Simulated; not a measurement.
# ThBa2Cu2S5, PBE with on-site exact exchange: a self-consistent calculation at fixed positions

Program: an electronic-structure code (development build), plane waves with its own PAW datasets. The cell is strained, with displaced atoms. It was generated, and needn't be a real material.

## Input

Lengths are in Å, energies in eV and positions fractional. Keys for the starting density, mixing and convergence are left out.

```yaml
crystal:
  lattice:
    - [0.002003, 4.139219, 0.000945]
    - [6.816876, -2.06631, -0.00139]
    - [-2.708532, 2.066365, -8.452922]
  atoms:
    - { symbol: Th, position: [0.005322, 0.011427, 0.010587] }
    - { symbol: Ba, position: [0.192735, 0.668989, 0.304189] }
    - { symbol: Ba, position: [0.821918, 0.336092, 0.695089] }
    - { symbol: Cu, position: [0.548978, 0.81829, 0.70179] }
    - { symbol: Cu, position: [0.455081, 0.185647, 0.297068] }
    - { symbol: S, position: [0.159856, 0.973477, 0.680238] }
    - { symbol: S, position: [0.846351, 0.017454, 0.313665] }
    - { symbol: S, position: [0.396397, 0.713769, 0.935914] }
    - { symbol: S, position: [0.622593, 0.293689, 0.069619] }
    - { symbol: S, position: [0.505787, 0.504468, 0.500338] }
kpoints:
  mp_grid: { grid: [5, 3, 2], shift: [0.0, 0.0, 0.5] }
magnetization:
  spin_polarized: true
scf:
  occupations: { method: fermi_dirac }
hamiltonian:
  pseudopotentials: { kind: paw }
  xc: pbe
  hubbard:
    projectors: all-electron-ortho-atomic
    sites: [{ species: Cu, l: d, exx: { coeff: 0.27 } }]
basis:
  ecutwfc: 420
```

## Result

- Free energy: -42883.4410 eV per cell, -4288.3441 eV per atom (its zero depends on the PAW datasets)
- Energy extrapolated to zero smearing: -42883.4406 eV per cell
- Valence electrons: 100
- k-points at the start of the run: 15
- Spin: collinear, with every site's spin moment under 0.01 μB

Electrons near each atom are the smooth valence density's integral over a sphere (radii in Å: Th 1.40, Ba 1.40, Cu 1.40, S 1.32). The spheres may overlap, only waves up to 11 Å⁻¹ are summed, and the values aren't ionic charges.

| Atom | Electrons |
|---|---|
| Th 1 | 8.60 |
| Ba 2 | 7.36 |
| Ba 3 | 7.35 |
| Cu 4 | 18.69 |
| Cu 5 | 18.67 |
| S 6 | 5.42 |
| S 7 | 5.46 |
| S 8 | 5.40 |
| S 9 | 5.44 |
| S 10 | 5.44 |

Long-wave Fourier components of the smooth valence density, as the integral over the cell of the density times exp(-iG·r), in electrons:

| h k l | d, Å | Re | Im |
|---|---|---|---|
| 0 0 1 | 8.454 | -6.37 | -0.95 |
| 0 1 0 | 6.493 | 18.3 | -0.18 |
| 0 1 -1 | 6.132 | 29.9 | -0.47 |
| 0 1 1 | 4.525 | -20.1 | -0.93 |
| 0 0 2 | 4.227 | -25.1 | -1.54 |
| 0 1 -2 | 4.172 | -17.1 | 0.98 |
| 1 0 0 | 3.923 | -26.3 | 0.40 |
| 1 -1 1 | 3.921 | -23.7 | -0.15 |
| 1 0 1 | 3.765 | 0.55 | -0.03 |
| 1 -1 0 | 3.764 | -4.29 | 0.44 |
| 0 2 -1 | 3.397 | 30.2 | -1.14 |
| 1 0 -1 | 3.383 | 18.7 | 0.00 |
| 1 -1 2 | 3.380 | 21.6 | -0.01 |
| 0 2 0 | 3.246 | -16.0 | 0.36 |

This state isn't known to be the ground state.
